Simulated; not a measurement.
# Se4Cm2, revPBE: a self-consistent calculation at fixed positions

Program: an electronic-structure code (development build), plane waves with its own PAW datasets. The cell matches entry 9008340 of the Crystallography Open Database, at 1.014 times its volume per atom.

## Input

Lengths are in Å, energies in eV and positions fractional. Keys for the starting density, mixing and convergence are left out.

```yaml
crystal:
  lattice:
    - [4.11455, 0.0, 0.0]
    - [0.0, 4.11455, 0.0]
    - [0.0, 0.0, 8.406901]
  atoms:
    - { symbol: Se, position: [0.0, 0.0, 0.0] }
    - { symbol: Se, position: [0.5, 0.5, 0.0] }
    - { symbol: Se, position: [0.5, 0.0, 0.63] }
    - { symbol: Se, position: [0.0, 0.5, 0.37] }
    - { symbol: Cm, position: [0.5, 0.0, 0.27] }
    - { symbol: Cm, position: [0.0, 0.5, 0.73] }
kpoints:
  mp_grid: { grid: [5, 5, 2], shift: [0.0, 0.0, 0.0] }
magnetization:
  spin_polarized: false
scf:
  occupations: { method: fermi_dirac }
  lower_state_search: "off"
hamiltonian:
  pseudopotentials: { kind: paw }
  xc: revpbe
basis:
  ecutwfc: 420
```

## Result

- Free energy: -54311.7757 eV per cell, -9051.9626 eV per atom (its zero depends on the PAW datasets)
- Energy extrapolated to zero smearing: -54311.1263 eV per cell
- Valence electrons: 100
- k-points at the start of the run: 12
- Spin: not polarised

Electrons near each atom are the smooth valence density's integral over a sphere (radii in Å: Se 1.40, Cm 1.40). The spheres may overlap, only waves up to 11 Å⁻¹ are summed, and the values aren't ionic charges.

| Atom | Electrons |
|---|---|
| Se 1 | 14.93 |
| Se 2 | 14.93 |
| Se 3 | 15.03 |
| Se 4 | 15.03 |
| Cm 5 | 15.44 |
| Cm 6 | 15.44 |

Long-wave Fourier components of the smooth valence density, as its integral over the cell times exp(-iG·r), in electrons:

| h k l | d, Å | Re | Im |
|---|---|---|---|
| 0 0 1 | 8.407 | 5.38 | 0.00 |
| 0 0 2 | 4.204 | -0.33 | 0.00 |
| 0 1 1 | 3.696 | 0.00 | -5.00 |
| 0 1 -1 | 3.696 | 0.00 | 5.00 |
| 1 0 1 | 3.696 | 0.00 | 5.00 |
| 1 0 -1 | 3.696 | 0.00 | -5.00 |
| 0 1 2 | 2.940 | 0.00 | -16.9 |
| 0 1 -2 | 2.940 | 0.00 | 16.9 |
| 1 0 2 | 2.940 | 0.00 | 16.9 |
| 1 0 -2 | 2.940 | 0.00 | -16.9 |
| 1 1 0 | 2.909 | -18.7 | 0.00 |
| 1 -1 0 | 2.909 | -18.7 | 0.00 |
| 0 0 3 | 2.802 | 43.1 | 0.00 |
| 1 1 1 | 2.749 | 36.7 | 0.00 |

This state isn't known to be the ground state.
